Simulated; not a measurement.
# MoLuBa2O6, r2SCAN +U: a self-consistent calculation at fixed positions

Program: an electronic-structure code (development build), plane waves with its own PAW datasets. The cell is a known structure type with other elements put in, at an estimated volume. It was generated, and needn't be a real material.

## Input

Lengths are in Å, energies in eV and positions fractional. Keys for the starting density, mixing and convergence are left out.

```yaml
crystal:
  lattice:
    - [0.0, 4.21538346, 4.21538346]
    - [4.21538346, 0.0, 4.21538346]
    - [4.21538346, 4.21538346, 0.0]
  atoms:
    - { symbol: Mo, position: [0.0, 0.0, 0.0], spin: 1.0 }
    - { symbol: Lu, position: [0.5, 0.5, 0.5] }
    - { symbol: Ba, position: [0.25, 0.25, 0.25] }
    - { symbol: Ba, position: [0.75, 0.75, 0.75] }
    - { symbol: O, position: [0.760948977, 0.239051023, 0.239051023] }
    - { symbol: O, position: [0.239051023, 0.760948977, 0.760948977] }
    - { symbol: O, position: [0.239051023, 0.760948977, 0.239051023] }
    - { symbol: O, position: [0.760948977, 0.239051023, 0.760948977] }
    - { symbol: O, position: [0.239051023, 0.239051023, 0.760948977] }
    - { symbol: O, position: [0.760948977, 0.760948977, 0.239051023] }
kpoints:
  mp_grid: { grid: [4, 4, 4], shift: [0.0, 0.0, 0.0] }
magnetization:
  spin_polarized: true
scf:
  occupations: { method: fermi_dirac }
hamiltonian:
  pseudopotentials: { kind: paw }
  xc: r2scan
  hubbard:
    projectors: all-electron-ortho-atomic
    sites: [{ species: Mo, l: d, u_eff: 3.07 }]
basis:
  ecutwfc: 500
```

## Result

- Free energy: -35063.6498 eV per cell, -3506.3650 eV per atom (its zero depends on the PAW datasets)
- Energy extrapolated to zero smearing: -35063.6481 eV per cell
- Valence electrons: 95
- k-points at the start of the run: 36 (the crystal's symmetry wasn't imposed)
- Spin: collinear
- Total spin moment of the cell: about 1.0 μB

Electrons near each atom are the smooth valence density's integral over a sphere (radii in Å: Mo 1.40, Lu 1.40, Ba 1.40, O 0.95). The spheres may overlap, only waves up to 11 Å⁻¹ are summed, and the values aren't ionic charges. The spin moments are the program's own, from other spheres that don't overlap.

| Atom | Electrons | Spin moment, μB |
|---|---|---|
| Mo 1 | 12.97 | 0.60 |
| Lu 2 | 23.19 | 0.00 |
| Ba 3 | 7.35 | 0.00 |
| Ba 4 | 7.35 | 0.00 |
| O 5 | 5.73 | 0.00 |
| O 6 | 5.73 | 0.00 |
| O 7 | 5.73 | 0.00 |
| O 8 | 5.73 | 0.00 |
| O 9 | 5.73 | 0.00 |
| O 10 | 5.73 | 0.00 |

Eigenvalues of the Hubbard occupation matrices (spin up; spin down):

- Mo 1 4d: 0.34 0.34 0.40 0.40 0.96; 0.23 0.28 0.28 0.38 0.38

Long-wave Fourier components of the smooth valence density, as its integral over the cell times exp(-iG·r), in electrons:

| h k l | d, Å | Re | Im |
|---|---|---|---|
| 0 0 1 | 4.867 | -8.23 | 0.00 |
| 0 1 0 | 4.867 | -8.25 | 0.00 |
| 1 0 0 | 4.867 | -8.23 | 0.00 |
| 1 1 1 | 4.867 | -8.23 | 0.00 |
| 0 1 1 | 4.215 | 29.6 | 0.00 |
| 1 0 1 | 4.215 | 29.6 | 0.00 |
| 1 1 0 | 4.215 | 29.6 | 0.00 |
| 0 1 -1 | 2.981 | 22.3 | 0.00 |
| 1 0 -1 | 2.981 | 22.4 | 0.00 |
| 1 1 2 | 2.981 | 22.4 | 0.00 |
| 1 2 1 | 2.981 | 22.3 | 0.00 |
| 1 -1 0 | 2.981 | 22.3 | 0.00 |
| 2 1 1 | 2.981 | 22.4 | 0.00 |
| 0 1 2 | 2.542 | -9.81 | 0.00 |

This state isn't known to be the ground state.
